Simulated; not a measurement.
# H8Ru2Mg4, r2SCAN: a self-consistent calculation at fixed positions

Program: an electronic-structure code (development build), plane waves with its own PAW datasets. The cell is strained, with displaced atoms. It was generated, and needn't be a real material.

## Input

Lengths are in Å, energies in eV and positions fractional. Keys for the starting density, mixing and convergence are left out.

```yaml
crystal:
  lattice:
    - [3.472236, 4.126668, -0.022122]
    - [3.472227, -4.126661, -0.040775]
    - [0.043309, -0.010697, -4.718407]
  atoms:
    - { symbol: H, position: [0.253203, 0.709205, 0.513727] }
    - { symbol: H, position: [0.719607, 0.286984, 0.004207] }
    - { symbol: H, position: [0.709417, 0.26133, 0.473713] }
    - { symbol: H, position: [0.249979, 0.728397, 0.004389] }
    - { symbol: Ru, position: [0.15022, 0.886299, 0.723377] }
    - { symbol: Ru, position: [0.88896, 0.118599, 0.263338] }
    - { symbol: H, position: [0.862115, 0.654165, 0.741773] }
    - { symbol: H, position: [0.139356, 0.348896, 0.250141] }
    - { symbol: H, position: [0.657323, 0.887811, 0.248953] }
    - { symbol: H, position: [0.356173, 0.108607, 0.732828] }
    - { symbol: Mg, position: [0.649953, 0.93641, 0.745433] }
    - { symbol: Mg, position: [0.342677, 0.068988, 0.215015] }
    - { symbol: Mg, position: [0.910198, 0.637485, 0.249694] }
    - { symbol: Mg, position: [0.043889, 0.34377, 0.751941] }
kpoints:
  mp_grid: { grid: [4, 4, 4], shift: [0.5, 0.5, 0.0] }
magnetization:
  spin_polarized: false
scf:
  occupations: { method: gaussian, width: 0.2266 }
  lower_state_search: "off"
hamiltonian:
  pseudopotentials: { kind: paw }
  xc: r2scan
basis:
  ecutwfc: 500
```

## Result

- Free energy: -19618.8004 eV per cell, -1401.3429 eV per atom (its zero depends on the PAW datasets)
- Energy extrapolated to zero smearing: -19618.8003 eV per cell
- Valence electrons: 80
- k-points at the start of the run: 32
- Spin: not polarised

Electrons near each atom are the smooth valence density's integral over a sphere (radii in Å: H 0.66, Ru 1.40, Mg 1.40). The spheres may overlap, only waves up to 11 Å⁻¹ are summed, and the values aren't ionic charges.

| Atom | Electrons |
|---|---|
| H 1 | 0.77 |
| H 2 | 0.66 |
| H 3 | 0.71 |
| H 4 | 0.70 |
| Ru 5 | 15.88 |
| Ru 6 | 15.75 |
| H 7 | 0.69 |
| H 8 | 0.73 |
| H 9 | 0.76 |
| H 10 | 0.84 |
| Mg 11 | 9.17 |
| Mg 12 | 9.22 |
| Mg 13 | 9.07 |
| Mg 14 | 9.16 |

Long-wave Fourier components of the smooth valence density, as the integral over the cell of the density times exp(-iG·r), in electrons:

| h k l | d, Å | Re | Im |
|---|---|---|---|
| 1 0 0 | 5.314 | 24.0 | -0.32 |
| 0 1 0 | 5.313 | 25.6 | -1.17 |
| 0 0 1 | 4.718 | -1.73 | -0.01 |
| 1 -1 0 | 4.127 | -8.81 | -0.70 |
| 0 1 1 | 3.558 | -10.1 | -0.23 |
| 1 0 1 | 3.547 | 7.63 | -2.26 |
| 1 0 -1 | 3.509 | -12.3 | 1.00 |
| 0 1 -1 | 3.499 | 8.07 | -2.49 |
| 1 1 0 | 3.472 | -4.11 | -5.40 |
| 1 -1 -1 | 3.113 | 5.32 | 3.03 |
| 1 -1 1 | 3.099 | -5.67 | -4.85 |
| 1 1 1 | 2.821 | -1.98 | -0.01 |
| 1 1 -1 | 2.772 | -4.48 | -1.52 |
| 2 0 0 | 2.657 | -0.41 | 2.30 |

This state isn't known to be the ground state.
